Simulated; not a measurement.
# Si2Ru2Er, PBE: a self-consistent calculation at fixed positions

Program: an electronic-structure code (development build), plane waves with its own PAW datasets. The cell matches entry 1528010 of the Crystallography Open Database, at 0.992 times its volume per atom.

## Input

Lengths are in Å, energies in eV and positions fractional. Keys for the starting density, mixing and convergence are left out.

```yaml
crystal:
  lattice:
    - [0.0, 4.015357, 0.0]
    - [4.015357, 0.0, 0.0]
    - [2.007678, 2.007678, -4.893529]
  atoms:
    - { symbol: Si, position: [0.378, 0.378, 0.244] }
    - { symbol: Si, position: [0.622, 0.622, 0.756] }
    - { symbol: Ru, position: [0.75, 0.25, 0.5] }
    - { symbol: Ru, position: [0.25, 0.75, 0.5] }
    - { symbol: Er, position: [0.0, 0.0, 0.0] }
kpoints:
  mp_grid: { grid: [5, 5, 4], shift: [0.5, 0.5, 0.5] }
magnetization:
  spin_polarized: false
scf:
  occupations: { method: fermi_dirac }
  lower_state_search: "off"
hamiltonian:
  pseudopotentials: { kind: paw }
  xc: pbe
basis:
  ecutwfc: 420
```

## Result

- Free energy: -25118.9451 eV per cell, -5023.7890 eV per atom (its zero depends on the PAW datasets)
- Energy extrapolated to zero smearing: -25118.6314 eV per cell
- Valence electrons: 62
- k-points at the start of the run: 30
- Spin: not polarised

Electrons near each atom are the smooth valence density's integral over a sphere (radii in Å: Si 1.40, Ru 1.40, Er 1.40). The spheres may overlap, only waves up to 11 Å⁻¹ are summed, and the values aren't ionic charges.

| Atom | Electrons |
|---|---|
| Si 1 | 4.11 |
| Si 2 | 4.11 |
| Ru 3 | 15.54 |
| Ru 4 | 15.54 |
| Er 5 | 20.03 |

Long-wave Fourier components of the smooth valence density, as its integral over the cell times exp(-iG·r), in electrons:

| h k l | d, Å | Re | Im |
|---|---|---|---|
| 0 0 1 | 4.894 | -7.75 | 0.00 |
| 0 1 0 | 3.715 | 13.9 | 0.00 |
| 0 1 1 | 3.715 | 13.9 | 0.00 |
| 1 0 0 | 3.715 | 13.9 | 0.00 |
| 1 0 1 | 3.715 | 13.9 | 0.00 |
| 1 1 1 | 2.839 | -2.49 | 0.00 |
| 1 -1 0 | 2.839 | -2.49 | 0.00 |
| 0 1 2 | 2.532 | 13.7 | 0.00 |
| 0 1 -1 | 2.532 | 13.7 | 0.00 |
| 1 0 2 | 2.532 | 13.7 | 0.00 |
| 1 0 -1 | 2.532 | 13.7 | 0.00 |
| 1 -1 1 | 2.456 | 28.1 | 0.00 |
| 1 -1 -1 | 2.456 | 28.1 | 0.00 |
| 1 1 0 | 2.456 | 28.1 | 0.00 |

This state isn't known to be the ground state.
